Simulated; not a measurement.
# Ba2Cu3Br2O4, r2SCAN: a self-consistent calculation at fixed positions

Program: an electronic-structure code (development build), plane waves with its own PAW datasets. The cell is strained, with displaced atoms. It was generated, and needn't be a real material.

## Input

Lengths are in Å, energies in eV and positions fractional. Keys for the starting density, mixing and convergence are left out.

```yaml
crystal:
  lattice:
    - [0.043048, 5.387041, -0.036856]
    - [5.350336, 0.043048, 0.070904]
    - [2.603525, 2.763473, -6.951672]
  atoms:
    - { symbol: Ba, position: [0.368318, 0.379344, 0.259192] }
    - { symbol: Ba, position: [0.634047, 0.638203, 0.727764] }
    - { symbol: Cu, position: [0.504354, 0.00197, 0.997495] }
    - { symbol: Cu, position: [0.009609, 0.506945, 0.999679] }
    - { symbol: Cu, position: [0.99852, 0.990398, 0.001483] }
    - { symbol: Br, position: [0.742488, 0.251376, 0.501406] }
    - { symbol: Br, position: [0.244414, 0.742092, 0.501795] }
    - { symbol: O, position: [0.240386, 0.258207, 0.00564] }
    - { symbol: O, position: [0.24214, 0.748149, 0.000494] }
    - { symbol: O, position: [0.746323, 0.75319, 0.003664] }
    - { symbol: O, position: [0.751121, 0.249708, 0.996704] }
kpoints:
  mp_grid: { grid: [4, 4, 3], shift: [0.0, 0.0, 0.5] }
magnetization:
  spin_polarized: false
scf:
  occupations: { method: fermi_dirac }
  lower_state_search: "off"
hamiltonian:
  pseudopotentials: { kind: paw }
  xc: r2scan
basis:
  ecutwfc: 500
```

## Result

- Free energy: -39689.3630 eV per cell, -3608.1239 eV per atom (its zero depends on the PAW datasets)
- Energy extrapolated to zero smearing: -39689.2952 eV per cell
- Valence electrons: 115
- k-points at the start of the run: 26
- Spin: not polarised

Electrons near each atom are the smooth valence density's integral over a sphere (radii in Å: Ba 1.40, Cu 1.40, Br 1.40, O 0.95). The spheres may overlap, only waves up to 11 Å⁻¹ are summed, and the values aren't ionic charges.

| Atom | Electrons |
|---|---|
| Ba 1 | 7.45 |
| Ba 2 | 7.43 |
| Cu 3 | 19.40 |
| Cu 4 | 19.68 |
| Cu 5 | 19.52 |
| Br 6 | 6.19 |
| Br 7 | 6.19 |
| O 8 | 5.76 |
| O 9 | 5.80 |
| O 10 | 5.78 |
| O 11 | 5.73 |

Long-wave Fourier components of the smooth valence density, as its integral over the cell times exp(-iG·r), in electrons:

| h k l | d, Å | Re | Im |
|---|---|---|---|
| 0 0 1 | 6.966 | 63.0 | -0.03 |
| 1 0 1 | 5.048 | 8.55 | -1.05 |
| 0 1 0 | 5.038 | 7.47 | 2.00 |
| 1 0 0 | 5.000 | 8.65 | -0.33 |
| 0 1 1 | 4.949 | 8.60 | 1.75 |
| 1 1 1 | 3.826 | -14.2 | 2.91 |
| 1 -1 0 | 3.765 | -14.3 | 0.64 |
| 0 1 -1 | 3.554 | 22.5 | 0.66 |
| 1 0 2 | 3.542 | 22.6 | -0.54 |
| 1 0 -1 | 3.493 | 23.0 | -0.33 |
| 0 0 2 | 3.483 | 64.3 | -1.00 |
| 0 1 2 | 3.461 | 22.1 | 1.76 |
| 1 1 0 | 3.367 | -8.73 | 3.93 |
| 1 -1 1 | 3.352 | -8.82 | -0.46 |

This state isn't known to be the ground state.
